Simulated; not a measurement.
# AuGd, a composed functional: a self-consistent calculation at fixed positions

Program: an electronic-structure code (development build), plane waves with its own PAW datasets. The cell is a known structure type with other elements put in, at an estimated volume. It was generated, and needn't be a real material.

## Input

Lengths are in Å, energies in eV and positions fractional. Keys for the starting density, mixing and convergence are left out.

```yaml
crystal:
  lattice:
    - [3.66355, 0.0, 0.0]
    - [0.0, 3.66355, 0.0]
    - [0.0, 0.0, 3.66355]
  atoms:
    - { symbol: Au, position: [0.0, 0.0, 0.0] }
    - { symbol: Gd, position: [0.5, 0.5, 0.5] }
kpoints:
  mp_grid: { grid: [5, 5, 5], shift: [0.0, 0.0, 0.0] }
magnetization:
  spin_polarized: false
scf:
  occupations: { method: fermi_dirac }
  lower_state_search: standard
hamiltonian:
  pseudopotentials: { kind: paw }
  xc: { exchange: r2scan, correlation: pbe }
basis:
  ecutwfc: 500
```

## Result

- Free energy: -22500.4837 eV per cell, -11250.2419 eV per atom (its zero depends on the PAW datasets)
- Energy extrapolated to zero smearing: -22500.4179 eV per cell
- Valence electrons: 37
- k-points at the start of the run: 63 (the crystal's symmetry wasn't imposed)
- Spin: not polarised

Electrons near each atom are the smooth valence density's integral over a sphere (radii in Å: Au 1.40, Gd 1.40). The spheres may overlap, only waves up to 11 Å⁻¹ are summed, and the values aren't ionic charges.

| Atom | Electrons |
|---|---|
| Au 1 | 17.90 |
| Gd 2 | 15.82 |

Long-wave Fourier components of the smooth valence density, as its integral over the cell times exp(-iG·r), in electrons:

| h k l | d, Å | Re | Im |
|---|---|---|---|
| 0 0 1 | 3.664 | 1.49 | 0.00 |
| 0 1 0 | 3.664 | 1.49 | 0.00 |
| 1 0 0 | 3.664 | 1.49 | 0.00 |
| 0 1 1 | 2.591 | 19.3 | 0.00 |
| 0 1 -1 | 2.591 | 19.3 | 0.00 |
| 1 0 1 | 2.591 | 19.3 | 0.00 |
| 1 0 -1 | 2.591 | 19.3 | 0.00 |
| 1 1 0 | 2.591 | 19.3 | 0.00 |
| 1 -1 0 | 2.591 | 19.3 | 0.00 |
| 1 1 1 | 2.115 | 0.36 | 0.00 |
| 1 1 -1 | 2.115 | 0.35 | 0.00 |
| 1 -1 1 | 2.115 | 0.35 | 0.00 |
| 1 -1 -1 | 2.115 | 0.35 | 0.00 |
| 0 0 2 | 1.832 | 11.7 | 0.00 |

This state isn't known to be the ground state.
